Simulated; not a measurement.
# Au2SrB2, r2SCAN: a self-consistent calculation at fixed positions

Program: an electronic-structure code (development build), plane waves with its own PAW datasets. The cell is a known structure type with other elements put in, at an estimated volume. It was generated, and needn't be a real material.

## Input

Lengths are in Å, energies in eV and positions fractional. Keys for the starting density, mixing and convergence are left out.

```yaml
crystal:
  lattice:
    - [0.0, 4.126212, 0.0]
    - [4.126212, 0.0, 0.0]
    - [2.063106, 2.063106, -4.787161]
  atoms:
    - { symbol: Au, position: [0.75, 0.25, 0.5] }
    - { symbol: Au, position: [0.25, 0.75, 0.5] }
    - { symbol: Sr, position: [0.0, 0.0, 0.0] }
    - { symbol: B, position: [0.363, 0.363, 0.274] }
    - { symbol: B, position: [0.637, 0.637, 0.726] }
kpoints:
  mp_grid: { grid: [5, 5, 4], shift: [0.5, 0.5, 0.5] }
magnetization:
  spin_polarized: false
scf:
  occupations: { method: gaussian, width: 0.2263 }
  lower_state_search: "off"
hamiltonian:
  pseudopotentials: { kind: paw }
  xc: r2scan
basis:
  ecutwfc: 500
```

## Result

- Free energy: -30193.9235 eV per cell, -6038.7847 eV per atom (its zero depends on the PAW datasets)
- Energy extrapolated to zero smearing: -30193.8960 eV per cell
- Valence electrons: 54
- k-points at the start of the run: 30
- Spin: not polarised

Electrons near each atom are the smooth valence density's integral over a sphere (radii in Å: Au 1.40, Sr 1.40, B 1.15). The spheres may overlap, only waves up to 11 Å⁻¹ are summed, and the values aren't ionic charges.

| Atom | Electrons |
|---|---|
| Au 1 | 18.12 |
| Au 2 | 18.12 |
| Sr 3 | 8.13 |
| B 4 | 2.53 |
| B 5 | 2.53 |

Long-wave Fourier components of the smooth valence density, as its integral over the cell times exp(-iG·r), in electrons:

| h k l | d, Å | Re | Im |
|---|---|---|---|
| 0 0 1 | 4.787 | -24.6 | 0.00 |
| 0 1 0 | 3.789 | 3.51 | 0.00 |
| 0 1 1 | 3.789 | 3.51 | 0.00 |
| 1 0 0 | 3.789 | 3.51 | 0.00 |
| 1 0 1 | 3.789 | 3.51 | 0.00 |
| 1 1 1 | 2.918 | -15.9 | 0.00 |
| 1 -1 0 | 2.918 | -15.9 | 0.00 |
| 0 1 2 | 2.524 | 5.14 | 0.00 |
| 0 1 -1 | 2.524 | 5.14 | 0.00 |
| 1 0 2 | 2.524 | 5.14 | 0.00 |
| 1 0 -1 | 2.524 | 5.14 | 0.00 |
| 1 1 0 | 2.491 | 22.7 | 0.00 |
| 1 1 2 | 2.491 | 22.7 | 0.00 |
| 1 -1 1 | 2.491 | 22.7 | 0.00 |

This state isn't known to be the ground state.
